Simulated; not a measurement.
# KF6Au, HSE06: a self-consistent calculation at fixed positions

Program: an electronic-structure code (development build), plane waves with its own PAW datasets. The cell is a crystal's, with a point defect. It was generated, and needn't be a real material.

## Input

Lengths are in Å, energies in eV and positions fractional. Keys for the starting density, mixing and convergence are left out.

```yaml
crystal:
  lattice:
    - [3.803345, 2.177169, 2.454255]
    - [-3.758528, 2.142077, 2.416508]
    - [-0.007981, -4.157305, 2.291666]
  atoms:
    - { symbol: K, position: [0.494899, 0.481284, 0.509447] }
    - { symbol: F, position: [0.98663, 0.986643, 0.982606] }
    - { symbol: F, position: [0.27326, 0.289715, 0.963417] }
    - { symbol: F, position: [0.940344, 0.268493, 0.277346] }
    - { symbol: F, position: [0.274165, 0.929107, 0.279428] }
    - { symbol: F, position: [0.039754, 0.732136, 0.720855] }
    - { symbol: F, position: [0.695676, 0.712711, 0.048543] }
    - { symbol: Au, position: [0.71821, 0.03142, 0.696816] }
kpoints:
  mp_grid: { grid: [2, 2, 2], shift: [0, 0, 0] }
magnetization:
  spin_polarized: false
scf:
  occupations: { method: fermi_dirac, width: 0.0274 }
hamiltonian:
  pseudopotentials: { kind: paw }
  xc: hse06
basis:
  ecutwfc: 420
```

## Result

The hybrid ran on the mesh above. Its free energy and density were then corrected to a 4×4×4 mesh, by adding the change that a PBE run showed between the two meshes.

- Free energy: -19520.6804 eV per cell, -2440.0850 eV per atom (its zero depends on the PAW datasets)
- Valence electrons: 70
- k-points at the start of the run: 8
- Spin: not polarised

Electrons near each atom are the smooth valence density's integral over a sphere (radii in Å: K 1.40, F 0.96, Au 1.40). The spheres may overlap, only waves up to 11 Å⁻¹ are summed, and the values aren't ionic charges.

| Atom | Electrons |
|---|---|
| K 1 | 7.89 |
| F 2 | 6.58 |
| F 3 | 6.53 |
| F 4 | 6.51 |
| F 5 | 6.56 |
| F 6 | 6.51 |
| F 7 | 6.56 |
| Au 8 | 17.74 |

Long-wave Fourier components of the smooth valence density, as the integral over the cell of the density times exp(-iG·r), in electrons:

| h k l | d, Å | Re | Im |
|---|---|---|---|
| 1 0 0 | 4.895 | 4.22 | 9.37 |
| 0 1 0 | 4.831 | 15.6 | -0.49 |
| 0 0 1 | 4.631 | 3.32 | 8.39 |
| 1 -1 0 | 3.781 | 10.1 | 8.05 |
| 1 0 -1 | 3.691 | 19.5 | -2.25 |
| 0 1 -1 | 3.663 | 6.97 | -6.07 |
| 1 1 0 | 3.175 | 4.31 | 7.63 |
| 1 0 1 | 3.111 | -3.58 | -3.29 |
| 0 1 1 | 3.095 | -0.17 | 7.72 |
| 1 1 -1 | 2.937 | 17.8 | -2.36 |
| 1 -1 -1 | 2.929 | 17.8 | -0.98 |
| 1 -1 1 | 2.928 | 8.32 | -0.98 |
| 2 0 0 | 2.447 | -5.61 | -1.91 |
| 0 2 0 | 2.416 | 2.39 | 1.90 |

This state isn't known to be the ground state.
